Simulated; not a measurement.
# P3Te3Ca3, PBE: a self-consistent calculation at fixed positions

Program: an electronic-structure code (development build), plane waves with its own PAW datasets. The cell is a known structure type with other elements put in, at an estimated volume. It was generated, and needn't be a real material.

## Input

Lengths are in Å, energies in eV and positions fractional. Keys for the starting density, mixing and convergence are left out.

```yaml
crystal:
  lattice:
    - [7.511275, 0.0, 0.0]
    - [-3.755637, 6.504956, 0.0]
    - [0.0, 0.0, 4.450257]
  atoms:
    - { symbol: P, position: [0.3333, 0.6667, 0.0] }
    - { symbol: P, position: [0.6667, 0.3333, 0.0] }
    - { symbol: Te, position: [0.2505, 0.0, 0.0] }
    - { symbol: Te, position: [0.7495, 0.7495, 0.0] }
    - { symbol: Te, position: [0.0, 0.2505, 0.0] }
    - { symbol: Ca, position: [0.5871, 0.0, 0.5] }
    - { symbol: Ca, position: [0.4129, 0.4129, 0.5] }
    - { symbol: Ca, position: [0.0, 0.5871, 0.5] }
    - { symbol: P, position: [0.0, 0.0, 0.5] }
kpoints:
  mp_grid: { grid: [3, 3, 4], shift: [0.0, 0.0, 0.0] }
magnetization:
  spin_polarized: false
scf:
  occupations: { method: fermi_dirac }
  lower_state_search: "off"
hamiltonian:
  pseudopotentials: { kind: paw }
  xc: pbe
basis:
  ecutwfc: 420
```

## Result

- Free energy: -28660.8351 eV per cell, -3184.5372 eV per atom (its zero depends on the PAW datasets)
- Energy extrapolated to zero smearing: -28660.7263 eV per cell
- Valence electrons: 93
- k-points at the start of the run: 12
- Spin: not polarised

Electrons near each atom are the smooth valence density's integral over a sphere (radii in Å: P 1.39, Te 1.40, Ca 1.40). The spheres may overlap, only waves up to 11 Å⁻¹ are summed, and the values aren't ionic charges.

| Atom | Electrons |
|---|---|
| P 1 | 4.34 |
| P 2 | 4.34 |
| Te 3 | 14.08 |
| Te 4 | 14.08 |
| Te 5 | 14.08 |
| Ca 6 | 8.42 |
| Ca 7 | 8.42 |
| Ca 8 | 8.42 |
| P 9 | 4.33 |

Long-wave Fourier components of the smooth valence density, as its integral over the cell times exp(-iG·r), in electrons:

| h k l | d, Å | Re | Im |
|---|---|---|---|
| 0 1 0 | 6.505 | 7.87 | 0.00 |
| 1 0 0 | 6.505 | 7.87 | 0.00 |
| 1 -1 0 | 6.505 | 7.87 | 0.00 |
| 0 0 1 | 4.450 | 18.0 | 0.00 |
| 1 1 0 | 3.756 | -11.5 | -9.52 |
| 1 -2 0 | 3.756 | -11.5 | -9.52 |
| 2 -1 0 | 3.756 | -11.5 | 9.52 |
| 0 1 1 | 3.673 | 10.3 | 0.00 |
| 0 1 -1 | 3.673 | 10.3 | 0.00 |
| 1 0 1 | 3.673 | 10.3 | 0.00 |
| 1 0 -1 | 3.673 | 10.3 | 0.00 |
| 1 -1 1 | 3.673 | 10.3 | 0.00 |
| 1 -1 -1 | 3.673 | 10.3 | 0.00 |
| 0 2 0 | 3.252 | 1.30 | 0.00 |

This state isn't known to be the ground state.
